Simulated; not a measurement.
# La2V2O8, r2SCAN: a self-consistent calculation at fixed positions

Program: an electronic-structure code (development build), plane waves with its own PAW datasets. The cell is a known structure type with other elements put in, at an estimated volume. It was generated, and needn't be a real material.

## Input

Lengths are in Å, energies in eV and positions fractional. Keys for the starting density, mixing and convergence are left out.

```yaml
crystal:
  lattice:
    - [-3.589688, 3.589688, 3.240249]
    - [3.589688, -3.589688, 3.240249]
    - [3.589688, 3.589688, -3.240249]
  atoms:
    - { symbol: La, position: [0.0, 0.0, 0.0] }
    - { symbol: La, position: [0.75, 0.25, 0.5] }
    - { symbol: V, position: [0.5, 0.5, 0.0], spin: 2.0 }
    - { symbol: V, position: [0.25, 0.75, 0.5], spin: 2.0 }
    - { symbol: O, position: [0.517, 0.32, 0.197] }
    - { symbol: O, position: [0.07, 0.373, 0.303] }
    - { symbol: O, position: [0.123, 0.32, 0.803] }
    - { symbol: O, position: [0.07, 0.767, 0.697] }
    - { symbol: O, position: [0.233, 0.93, 0.303] }
    - { symbol: O, position: [0.68, 0.483, 0.803] }
    - { symbol: O, position: [0.627, 0.93, 0.697] }
    - { symbol: O, position: [0.68, 0.877, 0.197] }
kpoints:
  mp_grid: { grid: [4, 4, 4], shift: [0.0, 0.0, 0.0] }
magnetization:
  spin_polarized: true
scf:
  occupations: { method: cold, width: 0.0209 }
hamiltonian:
  pseudopotentials: { kind: paw }
  xc: r2scan
basis:
  ecutwfc: 500
```

## Result

- Free energy: -22926.5474 eV per cell, -1910.5456 eV per atom (its zero depends on the PAW datasets)
- Energy extrapolated to zero smearing: -22926.5474 eV per cell
- Valence electrons: 96
- k-points at the start of the run: 13
- Spin: collinear, with every site's spin moment under 0.01 μB

Electrons near each atom are the smooth valence density's integral over a sphere (radii in Å: La 1.40, V 1.40, O 0.95). The spheres may overlap, only waves up to 11 Å⁻¹ are summed, and the values aren't ionic charges.

| Atom | Electrons |
|---|---|
| La 1 | 8.50 |
| La 2 | 8.50 |
| V 3 | 13.36 |
| V 4 | 13.36 |
| O 5 | 5.71 |
| O 6 | 5.71 |
| O 7 | 5.71 |
| O 8 | 5.71 |
| O 9 | 5.71 |
| O 10 | 5.71 |
| O 11 | 5.71 |
| O 12 | 5.71 |

Long-wave Fourier components of the smooth valence density, as its integral over the cell times exp(-iG·r), in electrons:

| h k l | d, Å | Re | Im |
|---|---|---|---|
| 0 1 0 | 4.811 | -2.81 | 2.81 |
| 0 1 -1 | 4.811 | -2.81 | -2.81 |
| 1 0 0 | 4.811 | -2.81 | -2.81 |
| 1 0 -1 | 4.811 | -2.81 | 2.81 |
| 1 -1 1 | 3.590 | 32.8 | 0.00 |
| 1 -1 -1 | 3.590 | 32.8 | 0.00 |
| 0 1 1 | 2.877 | -11.2 | -11.2 |
| 0 1 -2 | 2.877 | -11.2 | 11.2 |
| 1 0 1 | 2.877 | -11.2 | 11.2 |
| 1 0 -2 | 2.877 | -11.2 | -11.2 |
| 1 -2 0 | 2.877 | -11.2 | 11.2 |
| 1 -2 1 | 2.877 | -11.2 | -11.2 |
| 2 -1 0 | 2.877 | -11.2 | 11.2 |
| 2 -1 -1 | 2.877 | -11.2 | -11.2 |

This state isn't known to be the ground state.
